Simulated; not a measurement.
# Rh2H8Cs4, PBE: a self-consistent calculation at fixed positions

Program: an electronic-structure code (development build), plane waves with its own PAW datasets. The cell is a known structure type with other elements put in, then strained and with its atoms displaced. It was generated, and needn't be a real material.

## Input

Lengths are in Å, energies in eV and positions fractional. Keys for the starting density, mixing and convergence are left out.

```yaml
crystal:
  lattice:
    - [5.835932, 0.01127, 0.036558]
    - [0.01127, 5.796919, 0.07817]
    - [0.053297, 0.113961, 8.5503]
  atoms:
    - { symbol: Rh, position: [0.00674, 0.008795, 0.998424] }
    - { symbol: Rh, position: [0.502418, 0.490344, 0.495249] }
    - { symbol: H, position: [0.212632, 0.207285, 0.999387] }
    - { symbol: H, position: [0.296951, 0.695853, 0.495054] }
    - { symbol: H, position: [0.797794, 0.795084, 0.009488] }
    - { symbol: H, position: [0.702199, 0.290555, 0.500058] }
    - { symbol: H, position: [0.015914, 0.006231, 0.198913] }
    - { symbol: H, position: [0.497222, 0.507768, 0.690834] }
    - { symbol: H, position: [0.511248, 0.497741, 0.308068] }
    - { symbol: H, position: [0.003008, 0.004196, 0.802832] }
    - { symbol: Cs, position: [0.998319, 0.501136, 0.260173] }
    - { symbol: Cs, position: [0.988938, 0.493673, 0.754172] }
    - { symbol: Cs, position: [0.517714, 0.994641, 0.252616] }
    - { symbol: Cs, position: [0.510904, 0.989638, 0.748967] }
kpoints:
  mp_grid: { grid: [3, 3, 2], shift: [0.0, 0.5, 0.5] }
magnetization:
  spin_polarized: false
scf:
  occupations: { method: fermi_dirac }
  lower_state_search: "off"
hamiltonian:
  pseudopotentials: { kind: paw }
  xc: pbe
basis:
  ecutwfc: 420
```

## Result

- Free energy: -35615.9014 eV per cell, -2543.9930 eV per atom (its zero depends on the PAW datasets)
- Energy extrapolated to zero smearing: -35615.6643 eV per cell
- Valence electrons: 78
- k-points at the start of the run: 9
- Spin: not polarised

Electrons near each atom are the smooth valence density's integral over a sphere (radii in Å: Rh 1.40, H 0.66, Cs 1.40). The spheres may overlap, only waves up to 11 Å⁻¹ are summed, and the values aren't ionic charges.

| Atom | Electrons |
|---|---|
| Rh 1 | 16.38 |
| Rh 2 | 16.51 |
| H 3 | 0.69 |
| H 4 | 0.68 |
| H 5 | 0.67 |
| H 6 | 0.71 |
| H 7 | 0.68 |
| H 8 | 0.69 |
| H 9 | 0.73 |
| H 10 | 0.69 |
| Cs 11 | 6.71 |
| Cs 12 | 6.71 |
| Cs 13 | 6.71 |
| Cs 14 | 6.71 |

Long-wave Fourier components of the smooth valence density, as its integral over the cell times exp(-iG·r), in electrons:

| h k l | d, Å | Re | Im |
|---|---|---|---|
| 0 0 1 | 8.547 | -0.54 | -0.40 |
| 1 0 0 | 5.836 | -0.03 | 1.19 |
| 0 1 0 | 5.795 | -0.04 | -1.35 |
| 0 1 1 | 4.857 | 30.8 | 0.58 |
| 1 0 1 | 4.848 | 30.5 | -0.36 |
| 1 0 -1 | 4.792 | 30.4 | -1.39 |
| 0 1 -1 | 4.738 | 30.3 | -0.47 |
| 0 0 2 | 4.274 | 7.16 | 2.03 |
| 1 1 0 | 4.120 | 10.7 | -0.93 |
| 1 -1 0 | 4.105 | 10.8 | 0.23 |
| 1 1 1 | 3.752 | -2.56 | -2.05 |
| 1 -1 -1 | 3.715 | 3.71 | 1.25 |
| 1 -1 1 | 3.685 | 3.53 | 0.71 |
| 1 1 -1 | 3.671 | -4.00 | -1.57 |

This state isn't known to be the ground state.
